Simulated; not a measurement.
# C2CuRb, PBE: a self-consistent calculation at fixed positions

Program: an electronic-structure code (development build), plane waves with its own PAW datasets. The cell matches entry 1536174 of the Crystallography Open Database, at 0.988 times its volume per atom.

## Input

Lengths are in Å, energies in eV and positions fractional. Keys for the starting density, mixing and convergence are left out.

```yaml
crystal:
  lattice:
    - [4.44332, 0.0, 0.0]
    - [0.0, 4.44332, 0.0]
    - [0.0, 0.0, 4.898289]
  atoms:
    - { symbol: C, position: [0.0, 0.0, 0.378] }
    - { symbol: C, position: [0.0, 0.0, 0.622] }
    - { symbol: Cu, position: [0.0, 0.0, 0.0] }
    - { symbol: Rb, position: [0.5, 0.5, 0.5] }
kpoints:
  mp_grid: { grid: [4, 4, 4], shift: [0.5, 0.5, 0.5] }
magnetization:
  spin_polarized: false
scf:
  occupations: { method: fermi_dirac }
  lower_state_search: "off"
hamiltonian:
  pseudopotentials: { kind: paw }
  xc: pbe
basis:
  ecutwfc: 420
```

## Result

- Free energy: -10393.1461 eV per cell, -2598.2865 eV per atom (its zero depends on the PAW datasets)
- Energy extrapolated to zero smearing: -10393.1461 eV per cell
- Valence electrons: 36
- k-points at the start of the run: 6
- Spin: not polarised

Electrons near each atom are the smooth valence density's integral over a sphere (radii in Å: C 1.06, Cu 1.40, Rb 1.40). The spheres may overlap, only waves up to 11 Å⁻¹ are summed, and the values aren't ionic charges.

| Atom | Electrons |
|---|---|
| C 1 | 4.47 |
| C 2 | 4.47 |
| Cu 3 | 18.96 |
| Rb 4 | 7.41 |

Long-wave Fourier components of the smooth valence density, as its integral over the cell times exp(-iG·r), in electrons:

| h k l | d, Å | Re | Im |
|---|---|---|---|
| 0 0 1 | 4.898 | 5.66 | 0.00 |
| 0 1 0 | 4.443 | 17.1 | 0.00 |
| 1 0 0 | 4.443 | 17.1 | 0.00 |
| 0 1 1 | 3.291 | 16.1 | 0.00 |
| 0 1 -1 | 3.291 | 16.1 | 0.00 |
| 1 0 1 | 3.291 | 16.1 | 0.00 |
| 1 0 -1 | 3.291 | 16.1 | 0.00 |
| 1 1 0 | 3.142 | 24.2 | 0.00 |
| 1 -1 0 | 3.142 | 24.2 | 0.00 |
| 1 1 1 | 2.645 | 7.26 | 0.00 |
| 1 1 -1 | 2.645 | 7.26 | 0.00 |
| 1 -1 1 | 2.645 | 7.26 | 0.00 |
| 1 -1 -1 | 2.645 | 7.26 | 0.00 |
| 0 0 2 | 2.449 | 16.2 | 0.00 |

This state isn't known to be the ground state.
